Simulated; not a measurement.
# Gd2In2Pd4, r2SCAN: a self-consistent calculation at fixed positions

Program: an electronic-structure code (development build), plane waves with its own PAW datasets. The cell is strained, with displaced atoms. It was generated, and needn't be a real material.

## Input

Lengths are in Å, energies in eV and positions fractional. Keys for the starting density, mixing and convergence are left out.

```yaml
crystal:
  lattice:
    - [-3.341191, 0.019266, 3.281379]
    - [3.490826, -0.0819, 3.431014]
    - [-0.101166, 6.816321, -0.062634]
  atoms:
    - { symbol: Gd, position: [0.008922, 0.993422, 0.499679] }
    - { symbol: Gd, position: [0.464503, 0.530588, 0.968136] }
    - { symbol: In, position: [0.986804, 0.007766, 0.014066] }
    - { symbol: In, position: [0.510466, 0.488741, 0.491734] }
    - { symbol: Pd, position: [0.980774, 0.52, 0.277225] }
    - { symbol: Pd, position: [0.504278, 0.965611, 0.744153] }
    - { symbol: Pd, position: [0.054593, 0.505672, 0.731515] }
    - { symbol: Pd, position: [0.488377, 0.993548, 0.277404] }
kpoints:
  mp_grid: { grid: [4, 4, 3], shift: [0.5, 0.5, 0.5] }
magnetization:
  spin_polarized: true
scf:
  occupations: { method: cold, width: 0.1546 }
hamiltonian:
  pseudopotentials: { kind: paw }
  xc: r2scan
basis:
  ecutwfc: 500
```

## Result

- Free energy: -57864.5362 eV per cell, -7233.0670 eV per atom (its zero depends on the PAW datasets)
- Energy extrapolated to zero smearing: -57864.5362 eV per cell
- Valence electrons: 134
- k-points at the start of the run: 24
- Spin: collinear
- Total spin moment of the cell: about 15.2 μB

Electrons near each atom are the smooth valence density's integral over a sphere (radii in Å: Gd 1.40, In 1.40, Pd 1.40). The spheres may overlap, only waves up to 11 Å⁻¹ are summed, and the values aren't ionic charges. The spin moments are the program's own, from other spheres that don't overlap.

| Atom | Electrons | Spin moment, μB |
|---|---|---|
| Gd 1 | 15.88 | 7.05 |
| Gd 2 | 15.83 | 7.01 |
| In 3 | 11.48 | 0.04 |
| In 4 | 11.63 | 0.02 |
| Pd 5 | 17.37 | 0.05 |
| Pd 6 | 17.40 | 0.04 |
| Pd 7 | 17.46 | 0.04 |
| Pd 8 | 17.36 | 0.05 |

Long-wave Fourier components of the smooth valence density, as its integral over the cell times exp(-iG·r), in electrons:

| h k l | d, Å | Re | Im |
|---|---|---|---|
| 0 0 1 | 6.813 | -8.50 | 1.85 |
| 0 1 0 | 4.892 | 0.06 | 8.39 |
| 1 0 0 | 4.682 | -0.60 | -6.28 |
| 0 1 -1 | 4.038 | -3.61 | 4.72 |
| 0 1 1 | 3.912 | -7.05 | -1.66 |
| 1 0 1 | 3.873 | -1.68 | -5.06 |
| 1 0 -1 | 3.845 | -12.7 | 2.17 |
| 1 -1 0 | 3.412 | -11.3 | 6.92 |
| 0 0 2 | 3.407 | -10.7 | 8.71 |
| 1 1 0 | 3.353 | -10.3 | 1.44 |
| 1 -1 1 | 3.087 | -5.95 | 8.49 |
| 1 1 -1 | 3.030 | 8.88 | -1.24 |
| 1 -1 -1 | 3.016 | 15.0 | 6.09 |
| 1 1 1 | 2.988 | 1.99 | 2.17 |

This state isn't known to be the ground state.
